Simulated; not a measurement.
# Nb, a composed functional: a self-consistent calculation at fixed positions

Program: an electronic-structure code (development build), plane waves with its own PAW datasets. The system is an isolated atom, molecule or cluster in a periodic box.

## Input

Lengths are in Å, energies in eV and positions fractional. Keys for the starting density, mixing and convergence are left out.

```yaml
crystal:
  lattice:
    - [9.531827, 0.0, 0.0]
    - [0.0, 10.309369, 0.0]
    - [0.0, 0.0, 11.317114]
  atoms:
    - { symbol: Nb, position: [0.889333, 0.728372, 0.877255] }
kpoints:
  mp_grid: { grid: [1, 1, 1], shift: [0.0, 0.0, 0.0] }
magnetization:
  spin_polarized: false
scf:
  occupations: { method: cold, width: 0.035 }
  lower_state_search: "off"
hamiltonian:
  pseudopotentials: { kind: paw }
  xc: { exchange: { rpbe: 0.57, b88: 0.43 }, correlation: lyp }
basis:
  ecutwfc: 420
```

## Result

- Free energy: -4552.7889 eV per cell, -4552.7889 eV per atom (its zero depends on the PAW datasets)
- Energy extrapolated to zero smearing: -4552.7864 eV per cell
- Valence electrons: 13
- k-points at the start of the run: 1
- Spin: not polarised

Electrons near each atom are the smooth valence density's integral over a sphere (radii in Å: Nb 1.40). The spheres may overlap, only waves up to 11 Å⁻¹ are summed, and the values aren't ionic charges.

| Atom | Electrons |
|---|---|
| Nb 1 | 10.75 |

Long-wave Fourier components of the smooth valence density, as its integral over the cell times exp(-iG·r), in electrons:

| h k l | d, Å | Re | Im |
|---|---|---|---|
| 0 0 1 | 11.317 | 8.75 | 8.50 |
| 0 1 0 | 10.309 | -1.63 | 11.9 |
| 1 0 0 | 9.532 | 9.13 | 7.62 |
| 0 1 1 | 7.621 | -8.94 | 6.99 |
| 0 1 -1 | 7.621 | 6.74 | 9.14 |
| 1 0 1 | 7.290 | 1.17 | 11.2 |
| 1 0 -1 | 7.290 | 11.2 | -0.85 |
| 1 1 0 | 6.999 | -8.19 | 7.48 |
| 1 -1 0 | 6.999 | 5.89 | -9.40 |
| 1 1 1 | 5.952 | -10.5 | -0.33 |
| 1 1 -1 | 5.952 | -0.63 | 10.5 |
| 1 -1 1 | 5.952 | 10.2 | -2.50 |
| 1 -1 -1 | 5.952 | -2.21 | -10.3 |
| 0 0 2 | 5.659 | 0.29 | 10.3 |

This state isn't known to be the ground state.
